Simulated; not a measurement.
# FeSnCu2S4, r2SCAN +U: a self-consistent calculation at fixed positions

Program: an electronic-structure code (development build), plane waves with its own PAW datasets. The cell matches entry 1011151 of the Crystallography Open Database, at 0.989 times its volume per atom.

## Input

Lengths are in Å, energies in eV and positions fractional. Keys for the starting density, mixing and convergence are left out.

```yaml
crystal:
  lattice:
    - [-2.71980441, 2.71980441, 5.34247295]
    - [2.71980441, -2.71980441, 5.34247295]
    - [2.71980441, 2.71980441, -5.34247295]
  atoms:
    - { symbol: Fe, position: [0.0, 0.0, 0.0], spin: 4.0 }
    - { symbol: Sn, position: [0.5, 0.5, 0.0] }
    - { symbol: Cu, position: [0.25, 0.75, 0.5], spin: -1.0 }
    - { symbol: Cu, position: [0.75, 0.25, 0.5], spin: 1.0 }
    - { symbol: S, position: [0.377, 0.377, 0.49] }
    - { symbol: S, position: [0.623, 0.113, 0.0] }
    - { symbol: S, position: [0.887, 0.887, 0.51] }
    - { symbol: S, position: [0.113, 0.623, 0.0] }
kpoints:
  mp_grid: { grid: [4, 4, 5], shift: [0.5, 0.5, 0.0] }
magnetization:
  spin_polarized: true
scf:
  occupations: { method: fermi_dirac }
hamiltonian:
  pseudopotentials: { kind: paw }
  xc: r2scan
  hubbard:
    projectors: all-electron-ortho-atomic
    sites:
      - { species: Cu, l: d, u_eff: 2.07 }
      - { species: Fe, l: d, u_eff: 5.7 }
basis:
  ecutwfc: 500
```

## Result

- Free energy: -27412.3208 eV per cell, -3426.5401 eV per atom (its zero depends on the PAW datasets)
- Energy extrapolated to zero smearing: -27412.3206 eV per cell
- Valence electrons: 92
- k-points at the start of the run: 40
- Spin: collinear
- Total spin moment of the cell: about 4.0 μB

Electrons near each atom are the smooth valence density's integral over a sphere (radii in Å: Fe 1.40, Sn 1.40, Cu 1.40, S 1.32). The spheres may overlap, only waves up to 11 Å⁻¹ are summed, and the values aren't ionic charges. The spin moments are the program's own, from other spheres that don't overlap.

| Atom | Electrons | Spin moment, μB |
|---|---|---|
| Fe 1 | 15.29 | 3.54 |
| Sn 2 | 12.36 | 0.01 |
| Cu 3 | 18.80 | 0.02 |
| Cu 4 | 18.80 | 0.02 |
| S 5 | 5.52 | 0.02 |
| S 6 | 5.52 | 0.02 |
| S 7 | 5.52 | 0.02 |
| S 8 | 5.52 | 0.02 |

Long-wave Fourier components of the smooth valence density, as its integral over the cell times exp(-iG·r), in electrons:

| h k l | d, Å | Re | Im |
|---|---|---|---|
| 1 1 -1 | 5.343 | -10.9 | 0.00 |
| 0 1 0 | 4.848 | 3.19 | 0.00 |
| 0 1 -1 | 4.848 | 3.17 | 0.00 |
| 1 0 0 | 4.848 | 3.17 | 0.00 |
| 1 0 -1 | 4.848 | 3.19 | 0.00 |
| 0 0 1 | 3.846 | -9.82 | 0.00 |
| 1 -1 0 | 3.846 | -9.82 | 0.00 |
| 0 2 -1 | 3.122 | 49.6 | -11.3 |
| 1 1 0 | 3.122 | 49.6 | 11.3 |
| 1 1 -2 | 3.122 | 49.6 | 11.3 |
| 2 0 -1 | 3.122 | 49.6 | -11.3 |
| 1 2 -2 | 2.980 | 2.95 | 0.00 |
| 1 2 -1 | 2.980 | 2.99 | 0.00 |
| 2 1 -2 | 2.980 | 2.99 | 0.00 |

This state isn't known to be the ground state.
